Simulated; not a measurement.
# FeSc3C4Pt4, a composed functional: a self-consistent calculation at fixed positions

Program: an electronic-structure code (development build), plane waves with its own PAW datasets. The cell is a stack of two films. It was generated, and needn't be a real material.

## Input

Lengths are in Å, energies in eV and positions fractional. Keys for the starting density, mixing and convergence are left out.

```yaml
crystal:
  lattice:
    - [3.08097, -0.025973, -0.013283]
    - [-0.894064, 5.545137, 0.023515]
    - [-0.042937, 0.035129, 9.840234]
  atoms:
    - { symbol: Fe, position: [0.487934, 0.162305, 0.329829] }
    - { symbol: Sc, position: [0.972537, 0.030861, 0.093171] }
    - { symbol: Sc, position: [0.220809, 0.515845, 0.230891] }
    - { symbol: Sc, position: [0.840868, 0.84099, 0.453867] }
    - { symbol: C, position: [0.370481, 0.805544, 0.058989] }
    - { symbol: C, position: [0.41521, 0.870497, 0.243463] }
    - { symbol: C, position: [0.644846, 0.275366, 0.120367] }
    - { symbol: C, position: [0.667387, 0.455432, 0.479577] }
    - { symbol: Pt, position: [0.393159, 0.620594, 0.613975] }
    - { symbol: Pt, position: [0.107461, 0.079175, 0.708374] }
    - { symbol: Pt, position: [0.852763, 0.665344, 0.766583] }
    - { symbol: Pt, position: [0.632154, 0.135026, 0.875814] }
kpoints:
  mp_grid: { grid: [6, 3, 2], shift: [0.0, 0.0, 0.0] }
magnetization:
  spin_polarized: false
scf:
  occupations: { method: fermi_dirac }
  lower_state_search: "off"
hamiltonian:
  pseudopotentials: { kind: paw }
  xc: { exchange: { b88: 0.34, slater: 0.66 }, correlation: pbe }
basis:
  ecutwfc: 420
```

## Result

- Free energy: -60827.9370 eV per cell, -5068.9948 eV per atom (its zero depends on the PAW datasets)
- Energy extrapolated to zero smearing: -60827.7949 eV per cell
- Valence electrons: 137
- k-points at the start of the run: 20
- Spin: not polarised

Electrons near each atom are the smooth valence density's integral over a sphere (radii in Å: Fe 1.40, Sc 1.40, C 1.06, Pt 1.40). The spheres may overlap, only waves up to 11 Å⁻¹ are summed, and the values aren't ionic charges.

| Atom | Electrons |
|---|---|
| Fe 1 | 16.21 |
| Sc 2 | 11.03 |
| Sc 3 | 10.12 |
| Sc 4 | 10.19 |
| C 5 | 3.61 |
| C 6 | 3.91 |
| C 7 | 3.72 |
| C 8 | 3.65 |
| Pt 9 | 18.34 |
| Pt 10 | 17.48 |
| Pt 11 | 17.90 |
| Pt 12 | 17.38 |

Long-wave Fourier components of the smooth valence density, as its integral over the cell times exp(-iG·r), in electrons:

| h k l | d, Å | Re | Im |
|---|---|---|---|
| 0 0 1 | 9.840 | -8.08 | 16.0 |
| 0 1 0 | 5.537 | 16.7 | 0.79 |
| 0 0 2 | 4.920 | -27.6 | -2.71 |
| 0 1 1 | 4.840 | 0.73 | -14.2 |
| 0 1 -1 | 4.811 | 24.5 | -12.4 |
| 0 1 2 | 3.691 | 18.1 | 16.8 |
| 0 1 -2 | 3.665 | -15.4 | -7.88 |
| 0 0 3 | 3.280 | 3.65 | -8.72 |
| 1 0 0 | 3.038 | -7.40 | 3.57 |
| 1 0 -1 | 2.908 | 14.0 | -5.38 |
| 1 0 1 | 2.896 | -2.44 | 18.1 |
| 1 -1 0 | 2.874 | 5.28 | -5.28 |
| 0 1 3 | 2.831 | 11.8 | -21.3 |
| 0 1 -3 | 2.813 | 0.35 | 7.69 |

This state isn't known to be the ground state.
